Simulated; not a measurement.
# Ca2Au6O8, a composed functional: a self-consistent calculation at fixed positions

Program: an electronic-structure code (development build), plane waves with its own PAW datasets. The cell is disordered. It was generated, and needn't be a real material.

## Input

Lengths are in Å, energies in eV and positions fractional. Keys for the starting density, mixing and convergence are left out.

```yaml
crystal:
  lattice:
    - [5.203583, -0.778437, -0.327379]
    - [-0.094503, 6.296603, 1.507396]
    - [-0.047947, -0.420713, 7.348209]
  atoms:
    - { symbol: Ca, position: [0.561009, 0.114117, 0.410389] }
    - { symbol: Ca, position: [0.597935, 0.5489, 0.557871] }
    - { symbol: Au, position: [0.854216, 0.745431, 0.874592] }
    - { symbol: Au, position: [0.796442, 0.267025, 0.998767] }
    - { symbol: Au, position: [0.225247, 0.105972, 0.08246] }
    - { symbol: Au, position: [0.030265, 0.136573, 0.655488] }
    - { symbol: Au, position: [0.460933, 0.979643, 0.81573] }
    - { symbol: Au, position: [0.143019, 0.762932, 0.574401] }
    - { symbol: O, position: [0.428872, 0.332864, 0.85222] }
    - { symbol: O, position: [0.168285, 0.784752, 0.266444] }
    - { symbol: O, position: [0.849935, 0.791919, 0.166918] }
    - { symbol: O, position: [0.373837, 0.615085, 0.838861] }
    - { symbol: O, position: [0.147134, 0.411014, 0.407129] }
    - { symbol: O, position: [0.082245, 0.443333, 0.773126] }
    - { symbol: O, position: [0.552655, 0.796668, 0.262146] }
    - { symbol: O, position: [0.872897, 0.50703, 0.198982] }
kpoints:
  mp_grid: { grid: [4, 3, 3], shift: [0.0, 0.0, 0.5] }
magnetization:
  spin_polarized: false
scf:
  occupations: { method: fermi_dirac, width: 0.0131 }
  lower_state_search: "off"
hamiltonian:
  pseudopotentials: { kind: paw }
  xc: { exchange: pbe, correlation: vwn5 }
basis:
  ecutwfc: 420
```

## Result

- Free energy: -87714.2715 eV per cell, -5482.1420 eV per atom (its zero depends on the PAW datasets)
- Energy extrapolated to zero smearing: -87714.2687 eV per cell
- Valence electrons: 182
- k-points at the start of the run: 19
- Spin: not polarised

Electrons near each atom are the smooth valence density's integral over a sphere (radii in Å: Ca 1.40, Au 1.40, O 0.95). The spheres may overlap, only waves up to 11 Å⁻¹ are summed, and the values aren't ionic charges.

| Atom | Electrons |
|---|---|
| Ca 1 | 8.43 |
| Ca 2 | 8.43 |
| Au 3 | 17.81 |
| Au 4 | 17.82 |
| Au 5 | 17.81 |
| Au 6 | 17.83 |
| Au 7 | 17.91 |
| Au 8 | 17.91 |
| O 9 | 5.51 |
| O 10 | 5.39 |
| O 11 | 5.36 |
| O 12 | 5.42 |
| O 13 | 5.37 |
| O 14 | 5.48 |
| O 15 | 5.42 |
| O 16 | 5.34 |

Long-wave Fourier components of the smooth valence density, as its integral over the cell times exp(-iG·r), in electrons:

| h k l | d, Å | Re | Im |
|---|---|---|---|
| 0 0 1 | 7.241 | 17.0 | 30.5 |
| 0 1 0 | 6.286 | 20.0 | 3.36 |
| 0 1 1 | 5.203 | 5.71 | -10.1 |
| 1 0 0 | 5.190 | 17.1 | -7.91 |
| 0 1 -1 | 4.393 | 9.63 | -18.2 |
| 1 -1 0 | 4.371 | -7.61 | -16.3 |
| 1 0 -1 | 4.281 | -6.99 | 15.4 |
| 1 0 1 | 4.159 | 1.71 | 19.4 |
| 1 -1 -1 | 4.005 | 10.1 | -13.3 |
| 1 1 0 | 3.713 | -7.72 | -12.2 |
| 0 0 2 | 3.620 | -0.54 | -0.35 |
| 1 -1 1 | 3.525 | -2.65 | -6.29 |
| 1 1 1 | 3.414 | -19.2 | -4.96 |
| 0 1 2 | 3.396 | -12.5 | -26.6 |

This state isn't known to be the ground state.
